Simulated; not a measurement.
# Yb2S6Zn2, a composed functional +U: a self-consistent calculation at fixed positions

Program: an electronic-structure code (development build), plane waves with its own PAW datasets. The cell is a known structure type with other elements put in, at an estimated volume. It was generated, and needn't be a real material.

## Input

Lengths are in Å, energies in eV and positions fractional. Keys for the starting density, mixing and convergence are left out.

```yaml
crystal:
  lattice:
    - [3.68098753, 0.0, 0.0]
    - [1.84049327, -5.92515286, 0.0]
    - [0.0, 0.0, -8.92525439]
  atoms:
    - { symbol: Yb, position: [0.0, 0.0, 0.0] }
    - { symbol: Yb, position: [0.0, 0.0, 0.5] }
    - { symbol: S, position: [0.3585, 0.283, 0.9389] }
    - { symbol: S, position: [0.6415, 0.717, 0.4389] }
    - { symbol: S, position: [0.6415, 0.717, 0.0611] }
    - { symbol: S, position: [0.3585, 0.283, 0.5611] }
    - { symbol: S, position: [0.0835, 0.833, 0.75] }
    - { symbol: S, position: [0.9165, 0.167, 0.25] }
    - { symbol: Zn, position: [0.74651, 0.50698, 0.75] }
    - { symbol: Zn, position: [0.25349, 0.49302, 0.25] }
kpoints:
  mp_grid: { grid: [5, 3, 2], shift: [0.5, 0.5, 0.5] }
magnetization:
  spin_polarized: false
scf:
  occupations: { method: fermi_dirac, width: 0.0183 }
hamiltonian:
  pseudopotentials: { kind: paw }
  xc: { exchange: { rpw86: 0.21, pbe: 0.79 }, correlation: pbe }
  hubbard:
    projectors: all-electron-ortho-atomic
    sites: [{ species: Yb, l: f, u_eff: 6.45 }]
basis:
  ecutwfc: 420
```

## Result

- Free energy: -39702.0912 eV per cell, -3970.2091 eV per atom (its zero depends on the PAW datasets)
- Energy extrapolated to zero smearing: -39702.0847 eV per cell
- Valence electrons: 108
- k-points at the start of the run: 8
- Spin: not polarised

Electrons near each atom are the smooth valence density's integral over a sphere (radii in Å: Yb 1.40, S 1.32, Zn 1.40). The spheres may overlap, only waves up to 11 Å⁻¹ are summed, and the values aren't ionic charges.

| Atom | Electrons |
|---|---|
| Yb 1 | 22.54 |
| Yb 2 | 22.54 |
| S 3 | 5.26 |
| S 4 | 5.26 |
| S 5 | 5.26 |
| S 6 | 5.26 |
| S 7 | 5.38 |
| S 8 | 5.38 |
| Zn 9 | 10.81 |
| Zn 10 | 10.81 |

Eigenvalues of the Hubbard occupation matrices (for one spin):

- Yb 1 4f: 0.92 0.97 0.97 0.99 1.00 1.00 1.00
- Yb 2 4f: 0.92 0.97 0.97 0.99 1.00 1.00 1.00

Long-wave Fourier components of the smooth valence density, as its integral over the cell times exp(-iG·r), in electrons:

| h k l | d, Å | Re | Im |
|---|---|---|---|
| 0 1 0 | 5.925 | 22.3 | 0.00 |
| 0 1 1 | 4.936 | -2.12 | 0.00 |
| 0 1 -1 | 4.936 | 2.12 | 0.00 |
| 0 0 2 | 4.463 | 23.4 | 0.00 |
| 0 1 2 | 3.565 | 48.9 | 0.00 |
| 0 1 -2 | 3.565 | 48.9 | 0.00 |
| 1 1 0 | 3.515 | 32.8 | 0.00 |
| 1 0 0 | 3.515 | 32.8 | 0.00 |
| 1 0 1 | 3.271 | -10.9 | 0.00 |
| 1 0 -1 | 3.271 | 10.9 | 0.00 |
| 1 1 1 | 3.271 | 10.9 | 0.00 |
| 1 1 -1 | 3.271 | -10.9 | 0.00 |
| 0 2 0 | 2.963 | 37.4 | 0.00 |
| 0 2 1 | 2.812 | -3.96 | 0.00 |

This state isn't known to be the ground state.
